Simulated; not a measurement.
# F8Ba2Cu2, a composed functional: a self-consistent calculation at fixed positions

Program: an electronic-structure code (development build), plane waves with its own PAW datasets. The cell is disordered. It was generated, and needn't be a real material.

## Input

Lengths are in Å, energies in eV and positions fractional. Keys for the starting density, mixing and convergence are left out.

```yaml
crystal:
  lattice:
    - [4.949903, 0.694674, -1.193297]
    - [1.118676, 6.189155, 1.020712]
    - [3.339997, -0.649766, 5.42757]
  atoms:
    - { symbol: F, position: [0.238898, 0.021348, 0.401783] }
    - { symbol: F, position: [0.416577, 0.896292, 0.806588] }
    - { symbol: F, position: [0.021319, 0.874245, 0.350749] }
    - { symbol: F, position: [0.260012, 0.439489, 0.624674] }
    - { symbol: F, position: [0.890406, 0.713469, 0.642347] }
    - { symbol: F, position: [0.483508, 0.660339, 0.180884] }
    - { symbol: F, position: [0.090212, 0.68031, 0.82923] }
    - { symbol: F, position: [0.251358, 0.875051, 0.087158] }
    - { symbol: Ba, position: [0.714702, 0.047178, 0.038624] }
    - { symbol: Ba, position: [0.006142, 0.458498, 0.256009] }
    - { symbol: Cu, position: [0.550994, 0.530838, 0.783952] }
    - { symbol: Cu, position: [0.605039, 0.135007, 0.553183] }
kpoints:
  mp_grid: { grid: [4, 3, 3], shift: [0.5, 0.5, 0.5] }
magnetization:
  spin_polarized: false
scf:
  occupations: { method: fermi_dirac }
  lower_state_search: "off"
hamiltonian:
  pseudopotentials: { kind: paw }
  xc: { exchange: r2scan, correlation: pbe }
basis:
  ecutwfc: 500
```

## Result

- Free energy: -31657.2414 eV per cell, -2638.1034 eV per atom (its zero depends on the PAW datasets)
- Energy extrapolated to zero smearing: -31657.1900 eV per cell
- Valence electrons: 114
- k-points at the start of the run: 18
- Spin: not polarised

Electrons near each atom are the smooth valence density's integral over a sphere (radii in Å: F 0.96, Ba 1.40, Cu 1.40). The spheres may overlap, only waves up to 11 Å⁻¹ are summed, and the values aren't ionic charges.

| Atom | Electrons |
|---|---|
| F 1 | 6.69 |
| F 2 | 6.66 |
| F 3 | 6.63 |
| F 4 | 6.65 |
| F 5 | 6.63 |
| F 6 | 6.73 |
| F 7 | 6.69 |
| F 8 | 6.66 |
| Ba 9 | 7.31 |
| Ba 10 | 7.28 |
| Cu 11 | 17.99 |
| Cu 12 | 17.95 |

Long-wave Fourier components of the smooth valence density, as the integral over the cell of the density times exp(-iG·r), in electrons:

| h k l | d, Å | Re | Im |
|---|---|---|---|
| 0 1 0 | 6.137 | 1.47 | 14.7 |
| 0 0 1 | 6.117 | -10.6 | 17.2 |
| 1 0 0 | 4.774 | -19.9 | -2.20 |
| 0 1 1 | 4.460 | -10.5 | -0.42 |
| 1 0 1 | 4.380 | -9.38 | -24.9 |
| 1 1 0 | 4.296 | 12.5 | 10.9 |
| 0 1 -1 | 4.216 | -6.02 | 34.1 |
| 1 1 1 | 4.101 | -0.64 | -17.9 |
| 1 -1 0 | 3.397 | -8.20 | -11.5 |
| 1 0 -1 | 3.351 | 6.96 | 14.2 |
| 1 -1 1 | 3.196 | 5.38 | 13.9 |
| 1 1 -1 | 3.126 | 20.9 | -20.7 |
| 0 2 0 | 3.069 | 17.8 | -13.5 |
| 0 0 2 | 3.059 | -11.5 | -5.64 |

This state isn't known to be the ground state.
